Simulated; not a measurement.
# Cd2V4Se8, PBEsol +U: a self-consistent calculation at fixed positions

Program: an electronic-structure code (development build), plane waves with its own PAW datasets. The cell is a known structure type with other elements put in, at an estimated volume. It was generated, and needn't be a real material.

## Input

Lengths are in Å, energies in eV and positions fractional. Keys for the starting density, mixing and convergence are left out.

```yaml
crystal:
  lattice:
    - [0.0, 5.38431446, 5.38431446]
    - [5.38431446, 0.0, 5.38431446]
    - [5.38431446, 5.38431446, 0.0]
  atoms:
    - { symbol: Cd, position: [0.0, 0.0, 0.0] }
    - { symbol: Cd, position: [0.25, 0.25, 0.25] }
    - { symbol: V, position: [0.625, 0.625, 0.625], spin: 2.0 }
    - { symbol: V, position: [0.125, 0.625, 0.625], spin: 2.0 }
    - { symbol: V, position: [0.625, 0.625, 0.125], spin: 2.0 }
    - { symbol: V, position: [0.625, 0.125, 0.625], spin: 2.0 }
    - { symbol: Se, position: [0.3894, 0.3894, 0.3894] }
    - { symbol: Se, position: [0.4182, 0.8606, 0.8606] }
    - { symbol: Se, position: [0.3894, 0.3894, 0.8318] }
    - { symbol: Se, position: [0.8606, 0.4182, 0.8606] }
    - { symbol: Se, position: [0.8318, 0.3894, 0.3894] }
    - { symbol: Se, position: [0.8606, 0.8606, 0.8606] }
    - { symbol: Se, position: [0.3894, 0.8318, 0.3894] }
    - { symbol: Se, position: [0.8606, 0.8606, 0.4182] }
kpoints:
  mp_grid: { grid: [3, 3, 3], shift: [0.0, 0.0, 0.0] }
magnetization:
  spin_polarized: true
scf:
  occupations: { method: fermi_dirac }
hamiltonian:
  pseudopotentials: { kind: paw }
  xc: pbesol
  hubbard: { projectors: atomic, sites: [{ species: V, l: d, u_eff: 3.8 }] }
basis:
  ecutwfc: 420
```

## Result

- Free energy: -71298.9526 eV per cell, -5092.7823 eV per atom (its zero depends on the PAW datasets)
- Energy extrapolated to zero smearing: -71298.9487 eV per cell
- Valence electrons: 220
- k-points at the start of the run: 14 (the crystal's symmetry wasn't imposed)
- Spin: collinear

Electrons near each atom are the smooth valence density's integral over a sphere (radii in Å: Cd 1.40, V 1.40, Se 1.40). The spheres may overlap, only waves up to 11 Å⁻¹ are summed, and the values aren't ionic charges. The spin moments are the program's own, from other spheres that don't overlap.

| Atom | Electrons | Spin moment, μB |
|---|---|---|
| Cd 1 | 18.82 | 0.00 |
| Cd 2 | 18.82 | 0.00 |
| V 3 | 12.13 | 1.96 |
| V 4 | 12.13 | 1.96 |
| V 5 | 12.13 | 1.96 |
| V 6 | 12.13 | 1.96 |
| Se 7 | 15.17 | -0.11 |
| Se 8 | 15.17 | -0.11 |
| Se 9 | 15.17 | -0.11 |
| Se 10 | 15.17 | -0.11 |
| Se 11 | 15.17 | -0.11 |
| Se 12 | 15.17 | -0.11 |
| Se 13 | 15.17 | -0.11 |
| Se 14 | 15.17 | -0.11 |

Long-wave Fourier components of the smooth valence density, as its integral over the cell times exp(-iG·r), in electrons:

| h k l | d, Å | Re | Im |
|---|---|---|---|
| 0 0 1 | 6.217 | -9.27 | 9.27 |
| 0 1 0 | 6.217 | -9.27 | 9.27 |
| 1 0 0 | 6.217 | -9.27 | 9.27 |
| 1 1 1 | 6.217 | -9.27 | -9.27 |
| 0 1 -1 | 3.807 | 33.8 | 0.00 |
| 1 0 -1 | 3.807 | 33.9 | 0.00 |
| 1 1 2 | 3.807 | 33.8 | 0.00 |
| 1 2 1 | 3.807 | 33.9 | 0.00 |
| 1 -1 0 | 3.807 | 33.8 | 0.00 |
| 2 1 1 | 3.807 | 33.8 | 0.00 |
| 0 1 2 | 3.247 | 23.4 | 23.4 |
| 0 2 1 | 3.247 | 23.4 | 23.4 |
| 1 0 2 | 3.247 | 23.4 | 23.4 |
| 1 2 2 | 3.247 | 23.4 | -23.4 |

This state isn't known to be the ground state.
